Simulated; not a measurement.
# Ge4Rh4Lu4, PBE: a self-consistent calculation at fixed positions

Program: an electronic-structure code (development build), plane waves with its own PAW datasets. The cell is a slab in vacuum. It was generated, and needn't be a real material.

## Input

Lengths are in Å, energies in eV and positions fractional. Keys for the starting density, mixing and convergence are left out.

```yaml
crystal:
  lattice:
    - [8.096689, 0.0, 0.0]
    - [0.142283, -7.586411, 0.0]
    - [0.0, 0.0, 11.46714]
  atoms:
    - { symbol: Ge, position: [0.789937, 0.605955, 0.020576] }
    - { symbol: Ge, position: [0.868457, 0.100838, 0.18403] }
    - { symbol: Ge, position: [0.423466, 0.885503, 0.167647] }
    - { symbol: Ge, position: [0.243095, 0.405554, 0.028088] }
    - { symbol: Rh, position: [0.33411, 0.559889, 0.210615] }
    - { symbol: Rh, position: [0.599554, 0.070395, 0.297034] }
    - { symbol: Rh, position: [0.692481, 0.936768, 0.048488] }
    - { symbol: Rh, position: [0.972664, 0.460514, 0.148448] }
    - { symbol: Lu, position: [0.586493, 0.306859, 0.092434] }
    - { symbol: Lu, position: [0.086002, 0.802195, 0.109737] }
    - { symbol: Lu, position: [0.22238, 0.198012, 0.252757] }
    - { symbol: Lu, position: [0.719196, 0.713155, 0.25117] }
kpoints:
  mp_grid: { grid: [3, 3, 1], shift: [0.5, 0.5, 0.0] }
magnetization:
  spin_polarized: false
scf:
  occupations: { method: fermi_dirac }
  lower_state_search: "off"
hamiltonian:
  pseudopotentials: { kind: paw }
  xc: pbe
basis:
  ecutwfc: 420
```

## Result

- Free energy: -101719.3987 eV per cell, -8476.6166 eV per atom (its zero depends on the PAW datasets)
- Energy extrapolated to zero smearing: -101719.2342 eV per cell
- Valence electrons: 224
- k-points at the start of the run: 5
- Spin: not polarised

Electrons near each atom are the smooth valence density's integral over a sphere (radii in Å: Ge 1.40, Rh 1.40, Lu 1.40). The spheres may overlap, only waves up to 11 Å⁻¹ are summed, and the values aren't ionic charges.

| Atom | Electrons |
|---|---|
| Ge 1 | 12.98 |
| Ge 2 | 12.99 |
| Ge 3 | 13.00 |
| Ge 4 | 12.79 |
| Rh 5 | 16.13 |
| Rh 6 | 16.15 |
| Rh 7 | 16.18 |
| Rh 8 | 16.23 |
| Lu 9 | 22.76 |
| Lu 10 | 22.80 |
| Lu 11 | 22.74 |
| Lu 12 | 22.80 |

Long-wave Fourier components of the smooth valence density, as the integral over the cell of the density times exp(-iG·r), in electrons:

| h k l | d, Å | Re | Im |
|---|---|---|---|
| 0 0 1 | 11.467 | 102 | -155 |
| 1 0 0 | 8.095 | -10.3 | 16.3 |
| 0 1 0 | 7.586 | -0.49 | 3.75 |
| 1 0 1 | 6.613 | 9.80 | 20.2 |
| 1 0 -1 | 6.613 | 2.02 | 2.00 |
| 0 1 1 | 6.327 | -14.7 | -1.10 |
| 0 1 -1 | 6.327 | -16.1 | 16.2 |
| 0 0 2 | 5.734 | -40.0 | -90.0 |
| 1 1 0 | 5.588 | -33.9 | 28.3 |
| 1 -1 0 | 5.484 | 8.84 | 0.88 |
| 1 1 1 | 5.023 | 9.59 | 47.2 |
| 1 1 -1 | 5.023 | -9.05 | 1.21 |
| 1 -1 1 | 4.948 | 1.84 | -18.0 |
| 1 -1 -1 | 4.948 | -10.9 | -3.79 |

This state isn't known to be the ground state.
